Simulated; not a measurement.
# SrF6Cr, a composed functional: a self-consistent calculation at fixed positions

Program: an electronic-structure code (development build), plane waves with its own PAW datasets. The cell is a known structure type with other elements put in, then strained and with its atoms displaced. It was generated, and needn't be a real material.

## Input

Lengths are in Å, energies in eV and positions fractional. Keys for the starting density, mixing and convergence are left out.

```yaml
crystal:
  lattice:
    - [3.581436, 2.144729, 2.391937]
    - [-3.579477, 2.133192, 2.399178]
    - [-0.009012, -4.248537, 2.36943]
  atoms:
    - { symbol: Sr, position: [0.495069, 0.526806, 0.502619] }
    - { symbol: F, position: [0.243576, 0.918587, 0.26967] }
    - { symbol: F, position: [0.277268, 0.292261, 0.911398] }
    - { symbol: F, position: [0.912446, 0.258684, 0.250745] }
    - { symbol: F, position: [0.744051, 0.111081, 0.75157] }
    - { symbol: F, position: [0.113652, 0.704704, 0.733664] }
    - { symbol: F, position: [0.785856, 0.752254, 0.100982] }
    - { symbol: Cr, position: [0.983918, 0.007236, 0.009098] }
kpoints:
  mp_grid: { grid: [2, 2, 2], shift: [0, 0, 0] }
magnetization:
  spin_polarized: false
scf:
  occupations: { method: gaussian, width: 0.0169 }
hamiltonian:
  pseudopotentials: { kind: paw }
  xc:
    exchange: pbe
    correlation: pbe
    exx: { coeff: 0.173, omega: 0.176 }
basis:
  ecutwfc: 420
```

## Result

The hybrid ran on the mesh above. Its free energy and density were then corrected to a 4×4×4 mesh, by adding the change that a PBE run showed between the two meshes.

- Free energy: -11776.8607 eV per cell, -1472.1076 eV per atom (its zero depends on the PAW datasets)
- Valence electrons: 66
- k-points at the start of the run: 8
- Spin: not polarised

Electrons near each atom are the smooth valence density's integral over a sphere (radii in Å: Sr 1.40, F 0.96, Cr 1.40). The spheres may overlap, only waves up to 11 Å⁻¹ are summed, and the values aren't ionic charges.

| Atom | Electrons |
|---|---|
| Sr 1 | 7.87 |
| F 2 | 6.78 |
| F 3 | 6.71 |
| F 4 | 6.83 |
| F 5 | 6.77 |
| F 6 | 6.72 |
| F 7 | 6.84 |
| Cr 8 | 16.36 |

Long-wave Fourier components of the smooth valence density, as its integral over the cell times exp(-iG·r), in electrons:

| h k l | d, Å | Re | Im |
|---|---|---|---|
| 0 0 1 | 4.747 | 13.7 | -0.80 |
| 0 1 0 | 4.717 | 11.3 | -0.41 |
| 1 0 0 | 4.716 | 15.2 | -0.22 |
| 1 0 -1 | 3.665 | 13.5 | 5.02 |
| 0 1 -1 | 3.655 | 12.4 | 1.00 |
| 1 -1 0 | 3.580 | 11.9 | 2.60 |
| 1 1 0 | 3.134 | 15.0 | 3.46 |
| 0 1 1 | 3.104 | 13.8 | -5.57 |
| 1 0 1 | 3.097 | 15.3 | -0.94 |
| 1 1 -1 | 2.926 | 14.5 | 4.08 |
| 1 -1 -1 | 2.864 | 16.1 | 4.21 |
| 1 -1 1 | 2.853 | 11.7 | -2.45 |
| 1 1 1 | 2.387 | -20.1 | 3.83 |
| 0 0 2 | 2.374 | -4.13 | -0.96 |

A later search on this cell and these settings reached a state 52 meV per atom lower, so the state above isn't the ground state.
